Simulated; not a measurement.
# Ni3O6Ag6, BLYP: a self-consistent calculation at fixed positions

Program: an electronic-structure code (development build), plane waves with its own PAW datasets. The cell is a slab in vacuum. It was generated, and needn't be a real material.

## Input

Lengths are in Å, energies in eV and positions fractional. Keys for the starting density, mixing and convergence are left out.

```yaml
crystal:
  lattice:
    - [2.883785, 0.0, 0.0]
    - [-1.308159, 7.860186, 0.0]
    - [0.0, 0.0, 20.27935]
  atoms:
    - { symbol: Ni, position: [0.759475, 0.055383, 0.059987] }
    - { symbol: Ni, position: [0.240947, 0.044569, 0.182555] }
    - { symbol: Ni, position: [0.816089, 0.115477, 0.308719] }
    - { symbol: O, position: [0.195713, 0.933933, 0.107074] }
    - { symbol: O, position: [0.796426, 0.960333, 0.234777] }
    - { symbol: O, position: [0.312449, 0.994219, 0.34967] }
    - { symbol: O, position: [0.257673, 0.113427, 0.015373] }
    - { symbol: O, position: [0.876952, 0.20194, 0.136505] }
    - { symbol: O, position: [0.355377, 0.21467, 0.255549] }
    - { symbol: Ag, position: [0.077926, 0.67348, 0.032142] }
    - { symbol: Ag, position: [0.598653, 0.691342, 0.153282] }
    - { symbol: Ag, position: [0.246793, 0.739087, 0.275785] }
    - { symbol: Ag, position: [0.450224, 0.400094, 0.082778] }
    - { symbol: Ag, position: [0.979601, 0.420789, 0.21205] }
    - { symbol: Ag, position: [0.562733, 0.468039, 0.330439] }
kpoints:
  mp_grid: { grid: [6, 3, 1], shift: [0.5, 0.0, 0.0] }
magnetization:
  spin_polarized: false
scf:
  occupations: { method: fermi_dirac }
  lower_state_search: "off"
hamiltonian:
  pseudopotentials: { kind: paw }
  xc: blyp
basis:
  ecutwfc: 420
```

## Result

- Free energy: -66583.1674 eV per cell, -4438.8778 eV per atom (its zero depends on the PAW datasets)
- Energy extrapolated to zero smearing: -66583.0323 eV per cell
- Valence electrons: 204
- k-points at the start of the run: 9
- Spin: not polarised

Electrons near each atom are the smooth valence density's integral over a sphere (radii in Å: Ni 1.38, O 0.95, Ag 1.40). The spheres may overlap, only waves up to 11 Å⁻¹ are summed, and the values aren't ionic charges.

| Atom | Electrons |
|---|---|
| Ni 1 | 18.87 |
| Ni 2 | 18.87 |
| Ni 3 | 18.30 |
| O 4 | 5.71 |
| O 5 | 5.71 |
| O 6 | 5.51 |
| O 7 | 5.65 |
| O 8 | 5.63 |
| O 9 | 5.66 |
| Ag 10 | 17.99 |
| Ag 11 | 18.10 |
| Ag 12 | 18.05 |
| Ag 13 | 18.05 |
| Ag 14 | 18.16 |
| Ag 15 | 18.01 |

Long-wave Fourier components of the smooth valence density, as the integral over the cell of the density times exp(-iG·r), in electrons:

| h k l | d, Å | Re | Im |
|---|---|---|---|
| 0 0 1 | 20.279 | 66.6 | -147 |
| 0 0 2 | 10.140 | -42.4 | -48.1 |
| 0 1 0 | 7.860 | 6.13 | -5.29 |
| 0 1 1 | 7.329 | -1.88 | 0.16 |
| 0 1 -1 | 7.329 | 10.8 | 7.67 |
| 0 0 3 | 6.760 | 20.4 | -5.34 |
| 0 1 2 | 6.212 | 2.47 | 0.85 |
| 0 1 -2 | 6.212 | -3.02 | 8.95 |
| 0 1 3 | 5.125 | -3.40 | -1.36 |
| 0 1 -3 | 5.125 | 1.39 | -2.41 |
| 0 0 4 | 5.070 | 7.77 | -47.2 |
| 0 1 4 | 4.261 | -3.15 | 7.12 |
| 0 1 -4 | 4.261 | 8.80 | 7.07 |
| 0 0 5 | 4.056 | -16.4 | -12.6 |

This state isn't known to be the ground state. Spin polarisation was switched off, and a magnetic state may lie much lower.
